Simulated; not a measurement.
# Cu8Ba2S6, PBE: a self-consistent calculation at fixed positions

Program: an electronic-structure code (development build), plane waves with its own PAW datasets. The cell is strained, with displaced atoms. It was generated, and needn't be a real material.

## Input

Lengths are in Å, energies in eV and positions fractional. Keys for the starting density, mixing and convergence are left out.

```yaml
crystal:
  lattice:
    - [4.110171, -0.012182, 0.023198]
    - [2.075892, -6.887196, -0.022691]
    - [-0.059295, -0.051315, -10.090996]
  atoms:
    - { symbol: Cu, position: [0.076952, 0.796521, 0.47097] }
    - { symbol: Cu, position: [0.923159, 0.235829, 0.98651] }
    - { symbol: Cu, position: [0.909503, 0.198975, 0.541259] }
    - { symbol: Cu, position: [0.113902, 0.825197, 0.019054] }
    - { symbol: Ba, position: [0.265038, 0.508418, 0.739951] }
    - { symbol: Ba, position: [0.722317, 0.522048, 0.261472] }
    - { symbol: S, position: [0.059336, 0.857418, 0.229892] }
    - { symbol: S, position: [0.878267, 0.179465, 0.735591] }
    - { symbol: S, position: [0.634395, 0.684906, 0.567576] }
    - { symbol: S, position: [0.32023, 0.320764, 0.039537] }
    - { symbol: S, position: [0.339915, 0.287787, 0.451732] }
    - { symbol: S, position: [0.703864, 0.700005, 0.938787] }
    - { symbol: Cu, position: [0.495896, 0.979751, 0.631054] }
    - { symbol: Cu, position: [0.452628, 0.987423, 0.107194] }
    - { symbol: Cu, position: [0.506304, 0.99759, 0.369178] }
    - { symbol: Cu, position: [0.462319, 0.027768, 0.87021] }
kpoints:
  mp_grid: { grid: [5, 3, 2], shift: [0.5, 0.5, 0.5] }
magnetization:
  spin_polarized: false
scf:
  occupations: { method: fermi_dirac }
  lower_state_search: "off"
hamiltonian:
  pseudopotentials: { kind: paw }
  xc: pbe
basis:
  ecutwfc: 420
```

## Result

- Free energy: -70320.8596 eV per cell, -4395.0537 eV per atom (its zero depends on the PAW datasets)
- Energy extrapolated to zero smearing: -70320.8582 eV per cell
- Valence electrons: 208
- k-points at the start of the run: 15
- Spin: not polarised

Electrons near each atom are the smooth valence density's integral over a sphere (radii in Å: Cu 1.40, Ba 1.40, S 1.32). The spheres may overlap, only waves up to 11 Å⁻¹ are summed, and the values aren't ionic charges.

| Atom | Electrons |
|---|---|
| Cu 1 | 18.50 |
| Cu 2 | 18.89 |
| Cu 3 | 19.08 |
| Cu 4 | 18.88 |
| Ba 5 | 7.45 |
| Ba 6 | 7.36 |
| S 7 | 5.48 |
| S 8 | 5.64 |
| S 9 | 5.52 |
| S 10 | 5.65 |
| S 11 | 5.49 |
| S 12 | 5.40 |
| Cu 13 | 18.67 |
| Cu 14 | 18.72 |
| Cu 15 | 18.60 |
| Cu 16 | 18.54 |

Long-wave Fourier components of the smooth valence density, as its integral over the cell times exp(-iG·r), in electrons:

| h k l | d, Å | Re | Im |
|---|---|---|---|
| 0 0 1 | 10.090 | 1.87 | 4.12 |
| 0 1 0 | 6.881 | 74.4 | -0.06 |
| 0 1 1 | 5.712 | 16.4 | -4.00 |
| 0 1 -1 | 5.658 | -13.3 | -3.47 |
| 0 0 2 | 5.045 | 56.7 | -4.80 |
| 0 1 2 | 4.088 | 19.6 | -4.57 |
| 0 1 -2 | 4.049 | 20.5 | 0.32 |
| 1 1 0 | 3.945 | -17.7 | -14.6 |
| 1 0 0 | 3.932 | -11.4 | -9.25 |
| 1 1 -1 | 3.684 | -4.49 | -9.35 |
| 1 0 -1 | 3.681 | 3.43 | -8.33 |
| 1 1 1 | 3.664 | 1.02 | -12.8 |
| 1 0 1 | 3.646 | -3.19 | -12.1 |
| 0 2 0 | 3.440 | 6.53 | 9.29 |

This state isn't known to be the ground state.
